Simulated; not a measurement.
# Cl8C2, PBE: a self-consistent calculation at fixed positions

Program: an electronic-structure code (development build), plane waves with its own PAW datasets. The cell is a known structure type with other elements put in, at an estimated volume. It was generated, and needn't be a real material.

## Input

Lengths are in Å, energies in eV and positions fractional. Keys for the starting density, mixing and convergence are left out.

```yaml
crystal:
  lattice:
    - [6.131573, 0.0, 0.0]
    - [0.0, 7.139846, 0.0]
    - [-1.993123, 0.0, 5.691461]
  atoms:
    - { symbol: Cl, position: [0.2263, 0.1076, 0.9978] }
    - { symbol: Cl, position: [0.7737, 0.1076, 0.5022] }
    - { symbol: Cl, position: [0.7737, 0.8924, 0.0022] }
    - { symbol: Cl, position: [0.2263, 0.8924, 0.4978] }
    - { symbol: C, position: [0.0, 0.1641, 0.25] }
    - { symbol: C, position: [0.0, 0.8359, 0.75] }
    - { symbol: Cl, position: [0.7448, 0.3629, 0.0205] }
    - { symbol: Cl, position: [0.2552, 0.3629, 0.4795] }
    - { symbol: Cl, position: [0.2552, 0.6371, 0.9795] }
    - { symbol: Cl, position: [0.7448, 0.6371, 0.5205] }
kpoints:
  mp_grid: { grid: [3, 3, 3], shift: [0.0, 0.0, 0.5] }
magnetization:
  spin_polarized: false
scf:
  occupations: { method: gaussian, width: 0.0966 }
  lower_state_search: "off"
hamiltonian:
  pseudopotentials: { kind: paw }
  xc: pbe
basis:
  ecutwfc: 420
```

## Result

- Free energy: -9126.6772 eV per cell, -912.6677 eV per atom (its zero depends on the PAW datasets)
- Energy extrapolated to zero smearing: -9126.6373 eV per cell
- Valence electrons: 64
- k-points at the start of the run: 10
- Spin: not polarised

Electrons near each atom are the smooth valence density's integral over a sphere (radii in Å: Cl 1.28, C 1.06). The spheres may overlap, only waves up to 11 Å⁻¹ are summed, and the values aren't ionic charges.

| Atom | Electrons |
|---|---|
| Cl 1 | 5.94 |
| Cl 2 | 5.94 |
| Cl 3 | 5.94 |
| Cl 4 | 5.94 |
| C 5 | 2.93 |
| C 6 | 2.93 |
| Cl 7 | 5.95 |
| Cl 8 | 5.95 |
| Cl 9 | 5.95 |
| Cl 10 | 5.95 |

Long-wave Fourier components of the smooth valence density, as its integral over the cell times exp(-iG·r), in electrons:

| h k l | d, Å | Re | Im |
|---|---|---|---|
| 0 1 0 | 7.140 | 6.70 | 0.00 |
| 1 0 0 | 5.787 | 9.19 | 0.00 |
| 1 1 0 | 4.496 | 5.55 | 0.00 |
| 1 -1 0 | 4.496 | 5.55 | 0.00 |
| 0 1 1 | 4.450 | -6.55 | 0.00 |
| 0 1 -1 | 4.450 | 6.55 | 0.00 |
| 1 1 -1 | 4.073 | 6.98 | 0.00 |
| 1 -1 -1 | 4.073 | -6.98 | 0.00 |
| 0 2 0 | 3.570 | -1.28 | 0.00 |
| 1 1 1 | 3.156 | -1.41 | 0.00 |
| 1 -1 1 | 3.156 | 1.41 | 0.00 |
| 1 2 0 | 3.038 | -1.13 | 0.00 |
| 1 -2 0 | 3.038 | -1.13 | 0.00 |
| 0 2 1 | 3.024 | -1.61 | 0.00 |

This state isn't known to be the ground state.
